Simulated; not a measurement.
# Ag2YIn, LDA with spin-orbit coupling: a self-consistent calculation at fixed positions

Program: an electronic-structure code (development build), plane waves with its own PAW datasets. The cell is a known structure type with other elements put in, at an estimated volume. It was generated, and needn't be a real material.

## Input

Lengths are in Å, energies in eV and positions fractional. Keys for the starting density, mixing and convergence are left out.

```yaml
crystal:
  lattice:
    - [0.0, 3.439612, 3.439612]
    - [3.439612, 0.0, 3.439612]
    - [3.439612, 3.439612, 0.0]
  atoms:
    - { symbol: Ag, position: [0.25, 0.25, 0.25] }
    - { symbol: Ag, position: [0.75, 0.75, 0.75] }
    - { symbol: "Y", position: [0.5, 0.5, 0.5] }
    - { symbol: In, position: [0.0, 0.0, 0.0] }
kpoints:
  mp_grid: { grid: [5, 5, 5], shift: [0.0, 0.0, 0.0] }
magnetization:
  noncollinear: true
  spin_orbit: true
scf:
  occupations: { method: methfessel_paxton, width: 0.0443 }
hamiltonian:
  pseudopotentials: { kind: paw_fr }
  xc: lda
basis:
  ecutwfc: 420
```

## Result

- Free energy: -24127.8579 eV per cell, -6031.9645 eV per atom (its zero depends on the PAW datasets)
- Energy extrapolated to zero smearing: -24127.8578 eV per cell
- Valence electrons: 62
- k-points at the start of the run: 10
- Spin: spinor wavefunctions, with every site's spin moment under 0.01 μB

Electrons near each atom are the smooth valence density's integral over a sphere (radii in Å: Ag 1.40, Y 1.40, In 1.40). The spheres may overlap, only waves up to 11 Å⁻¹ are summed, and the values aren't ionic charges.

| Atom | Electrons |
|---|---|
| Ag 1 | 18.17 |
| Ag 2 | 18.17 |
| Y 3 | 8.93 |
| In 4 | 11.54 |

Long-wave Fourier components of the smooth valence density, as the integral over the cell of the density times exp(-iG·r), in electrons:

| h k l | d, Å | Re | Im |
|---|---|---|---|
| 0 1 0 | 3.972 | 2.44 | 0.00 |
| 1 0 0 | 3.972 | 2.44 | 0.00 |
| 1 1 1 | 3.972 | 2.44 | 0.00 |
| 0 0 1 | 3.972 | 2.44 | 0.00 |
| 0 1 1 | 3.440 | -13.1 | 0.00 |
| 1 0 1 | 3.440 | -13.1 | 0.00 |
| 1 1 0 | 3.440 | -13.1 | 0.00 |
| 1 2 1 | 2.432 | 31.0 | 0.00 |
| 2 1 1 | 2.432 | 31.0 | 0.00 |
| 0 1 -1 | 2.432 | 31.0 | 0.00 |
| 1 0 -1 | 2.432 | 31.0 | 0.00 |
| 1 1 2 | 2.432 | 31.0 | 0.00 |
| 1 -1 0 | 2.432 | 31.0 | 0.00 |
| 0 1 2 | 2.074 | 1.90 | 0.00 |

This state isn't known to be the ground state.
